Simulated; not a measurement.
# B4As4, PBE: a self-consistent calculation at fixed positions

Program: an electronic-structure code (development build), plane waves with its own PAW datasets. The cell is strained, with displaced atoms. It was generated, and needn't be a real material.

## Input

Lengths are in Å, energies in eV and positions fractional. Keys for the starting density, mixing and convergence are left out.

```yaml
crystal:
  lattice:
    - [-4.878202, -0.003816, 0.001662]
    - [-0.001662, 0.002437, 4.879637]
    - [-2.436115, 4.873144, 2.443086]
  atoms:
    - { symbol: B, position: [0.966261, 0.002446, 0.026329] }
    - { symbol: B, position: [0.531971, 0.501677, 0.991361] }
    - { symbol: B, position: [0.255388, 0.747297, 0.524941] }
    - { symbol: B, position: [0.737899, 0.198613, 0.53649] }
    - { symbol: As, position: [0.599545, 0.120354, 0.260583] }
    - { symbol: As, position: [0.104276, 0.634879, 0.256577] }
    - { symbol: As, position: [0.890469, 0.891598, 0.754261] }
    - { symbol: As, position: [0.345413, 0.402956, 0.786103] }
kpoints:
  mp_grid: { grid: [4, 4, 4], shift: [0.0, 0.0, 0.5] }
magnetization:
  spin_polarized: false
scf:
  occupations: { method: fermi_dirac }
  lower_state_search: "off"
hamiltonian:
  pseudopotentials: { kind: paw }
  xc: pbe
basis:
  ecutwfc: 420
```

## Result

- Free energy: -20046.8281 eV per cell, -2505.8535 eV per atom (its zero depends on the PAW datasets)
- Energy extrapolated to zero smearing: -20046.8265 eV per cell
- Valence electrons: 72
- k-points at the start of the run: 32
- Spin: not polarised

Electrons near each atom are the smooth valence density's integral over a sphere (radii in Å: B 1.15, As 1.40). The spheres may overlap, only waves up to 11 Å⁻¹ are summed, and the values aren't ionic charges.

| Atom | Electrons |
|---|---|
| B 1 | 2.98 |
| B 2 | 2.96 |
| B 3 | 3.04 |
| B 4 | 2.82 |
| As 5 | 14.59 |
| As 6 | 14.22 |
| As 7 | 14.65 |
| As 8 | 14.48 |

Long-wave Fourier components of the smooth valence density, as its integral over the cell times exp(-iG·r), in electrons:

| h k l | d, Å | Re | Im |
|---|---|---|---|
| 0 0 1 | 4.874 | 1.84 | 0.30 |
| 0 1 1 | 4.365 | -2.80 | -2.68 |
| 1 0 0 | 4.365 | 2.06 | -1.76 |
| 0 1 0 | 4.362 | 0.89 | 1.57 |
| 1 0 1 | 4.360 | 0.82 | 1.06 |
| 1 1 1 | 3.451 | 0.47 | 6.20 |
| 1 -1 0 | 3.449 | -0.43 | 0.98 |
| 1 -1 -1 | 2.818 | 14.7 | -36.1 |
| 1 1 0 | 2.817 | 4.36 | 38.6 |
| 1 1 2 | 2.816 | -1.10 | -38.1 |
| 1 -1 1 | 2.813 | 1.89 | 37.4 |
| 1 0 -1 | 2.706 | -2.01 | -3.14 |
| 0 1 2 | 2.706 | 1.49 | -4.77 |
| 0 1 -1 | 2.703 | -2.04 | -0.04 |

This state isn't known to be the ground state.
